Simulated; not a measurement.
# Cs2N2O6, r2SCAN0: a self-consistent calculation at fixed positions

Program: an electronic-structure code (development build), plane waves with its own PAW datasets. The cell is strained, with displaced atoms. It was generated, and needn't be a real material. It carries a charge of +1 e.

## Input

Lengths are in Å, energies in eV and positions fractional. Keys for the starting density, mixing and convergence are left out.

```yaml
crystal:
  lattice:
    - [5.812017, -0.079547, 0.028116]
    - [-0.070089, 5.0319, 0.069116]
    - [0.023978, 0.066899, 4.919965]
  atoms:
    - { symbol: Cs, position: [0.005082, 0.501273, 0.585226] }
    - { symbol: Cs, position: [0.479364, 0.003404, 0.415236] }
    - { symbol: "N", position: [0.984871, 0.01337, 0.001279] }
    - { symbol: "N", position: [0.497206, 0.512575, 0.01467] }
    - { symbol: O, position: [0.171054, 0.004011, 0.884056] }
    - { symbol: O, position: [0.838868, 0.000921, 0.873099] }
    - { symbol: O, position: [0.672557, 0.494173, 0.12913] }
    - { symbol: O, position: [0.3246, 0.495993, 0.080918] }
    - { symbol: O, position: [0.002781, 0.997975, 0.267943] }
    - { symbol: O, position: [0.501699, 0.496427, 0.762069] }
kpoints:
  mp_grid: { grid: [2, 2, 3], shift: [0, 0, 0] }
magnetization:
  spin_polarized: false
scf:
  occupations: { method: fermi_dirac, width: 0.0302 }
hamiltonian:
  pseudopotentials: { kind: paw }
  xc: r2scan0
total_charge: 1
basis:
  ecutwfc: 500
```

## Result

The hybrid ran on the mesh above. Its free energy and density were then corrected to a 3×4×4 mesh, by adding the change that an r2SCAN run showed between the two meshes.

- Free energy: -15544.1028 eV per cell, -1554.4103 eV per atom (its zero depends on the PAW datasets)
- Valence electrons: 63
- k-points at the start of the run: 8
- Spin: not polarised

Electrons near each atom are the smooth valence density's integral over a sphere (radii in Å: Cs 1.40, N 1.02, O 0.95). The spheres may overlap, only waves up to 11 Å⁻¹ are summed, and the values aren't ionic charges.

| Atom | Electrons |
|---|---|
| Cs 1 | 6.69 |
| Cs 2 | 6.69 |
| N 3 | 7.49 |
| N 4 | 8.01 |
| O 5 | 6.06 |
| O 6 | 6.47 |
| O 7 | 6.18 |
| O 8 | 6.51 |
| O 9 | 5.86 |
| O 10 | 5.99 |

Long-wave Fourier components of the smooth valence density, as the integral over the cell of the density times exp(-iG·r), in electrons:

| h k l | d, Å | Re | Im |
|---|---|---|---|
| 1 0 0 | 5.810 | 0.55 | -0.99 |
| 0 1 0 | 5.029 | 0.06 | -0.66 |
| 0 0 1 | 4.918 | 13.7 | 0.54 |
| 1 -1 0 | 3.856 | 17.6 | -0.21 |
| 1 0 1 | 3.773 | -0.29 | 0.71 |
| 1 1 0 | 3.751 | 17.5 | -0.54 |
| 1 0 -1 | 3.735 | -1.53 | -1.28 |
| 0 1 1 | 3.566 | -1.38 | -1.29 |
| 0 1 -1 | 3.469 | -1.48 | 0.50 |
| 1 -1 -1 | 3.056 | 18.7 | 1.11 |
| 1 1 1 | 3.023 | 15.9 | 0.76 |
| 1 -1 1 | 3.014 | 15.7 | 1.89 |
| 1 1 -1 | 2.944 | 17.7 | 0.33 |
| 2 0 0 | 2.905 | 10.1 | 1.00 |

This state isn't known to be the ground state.
